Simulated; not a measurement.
# Hg8I4O4, r2SCAN: a self-consistent calculation at fixed positions

Program: an electronic-structure code (development build), plane waves with its own PAW datasets. The cell is a known structure type with other elements put in, at an estimated volume, with no exact symmetry. It was generated, and needn't be a real material.

## Input

Lengths are in Å, energies in eV and positions fractional. Keys for the starting density, mixing and convergence are left out.

```yaml
crystal:
  lattice:
    - [0.02024345, 6.89290096, 0.0340495]
    - [8.85998311, -3.42092789, -0.10928457]
    - [1.4278866, -0.02810427, -6.61735144]
  atoms:
    - { symbol: Hg, position: [0.768363, 0.817538, 0.788374] }
    - { symbol: Hg, position: [0.871094, 0.158691, 0.747311] }
    - { symbol: Hg, position: [0.245068, 0.159413, 0.218201] }
    - { symbol: Hg, position: [0.085394, 0.889737, 0.261328] }
    - { symbol: Hg, position: [0.313437, 0.488376, 0.784526] }
    - { symbol: Hg, position: [0.833124, 0.480754, 0.749163] }
    - { symbol: Hg, position: [0.625416, 0.508902, 0.165607] }
    - { symbol: Hg, position: [0.102848, 0.466848, 0.305376] }
    - { symbol: I, position: [0.503166, 0.244934, 0.634196] }
    - { symbol: I, position: [0.213065, 0.781855, 0.880143] }
    - { symbol: I, position: [0.56395, 0.768901, 0.353245] }
    - { symbol: I, position: [0.788945, 0.232964, 0.187897] }
    - { symbol: O, position: [0.678156, 0.595446, 0.824209] }
    - { symbol: O, position: [0.071461, 0.408894, 0.670961] }
    - { symbol: O, position: [0.323564, 0.378876, 0.159472] }
    - { symbol: O, position: [0.914511, 0.598876, 0.389056] }
kpoints:
  mp_grid: { grid: [3, 2, 3], shift: [0.5, 0.5, 0.5] }
magnetization:
  spin_polarized: false
scf:
  occupations: { method: cold, width: 0.0344 }
  lower_state_search: "off"
hamiltonian:
  pseudopotentials: { kind: paw }
  xc: r2scan
basis:
  ecutwfc: 500
```

## Result

- Free energy: -142999.1632 eV per cell, -8937.4477 eV per atom (its zero depends on the PAW datasets)
- Energy extrapolated to zero smearing: -142999.1632 eV per cell
- Valence electrons: 252
- k-points at the start of the run: 9
- Spin: not polarised

Electrons near each atom are the smooth valence density's integral over a sphere (radii in Å: Hg 1.40, I 1.40, O 0.95). The spheres may overlap, only waves up to 11 Å⁻¹ are summed, and the values aren't ionic charges.

| Atom | Electrons |
|---|---|
| Hg 1 | 18.67 |
| Hg 2 | 18.50 |
| Hg 3 | 18.96 |
| Hg 4 | 18.62 |
| Hg 5 | 18.88 |
| Hg 6 | 18.87 |
| Hg 7 | 18.61 |
| Hg 8 | 18.50 |
| I 9 | 15.13 |
| I 10 | 15.07 |
| I 11 | 15.07 |
| I 12 | 15.13 |
| O 13 | 5.79 |
| O 14 | 5.81 |
| O 15 | 5.75 |
| O 16 | 5.47 |

Long-wave Fourier components of the smooth valence density, as the integral over the cell of the density times exp(-iG·r), in electrons:

| h k l | d, Å | Re | Im |
|---|---|---|---|
| 0 1 0 | 8.651 | -43.1 | -9.60 |
| 0 0 1 | 6.602 | 9.00 | 0.19 |
| 1 0 0 | 6.420 | 17.1 | 11.2 |
| 1 -1 0 | 6.386 | 13.7 | -3.02 |
| 0 1 1 | 5.917 | -6.50 | -5.76 |
| 1 -1 -1 | 4.814 | 27.5 | 6.29 |
| 1 0 1 | 4.780 | -30.2 | -4.26 |
| 0 1 -1 | 4.765 | 3.80 | 16.3 |
| 1 0 -1 | 4.444 | 28.7 | -0.92 |
| 1 1 0 | 4.440 | 6.27 | -6.04 |
| 1 -2 0 | 4.406 | 3.74 | -22.8 |
| 1 -1 1 | 4.395 | -7.85 | -17.5 |
| 0 2 0 | 4.325 | -3.76 | 13.9 |
| 0 2 1 | 4.052 | 4.71 | -3.06 |

This state isn't known to be the ground state.
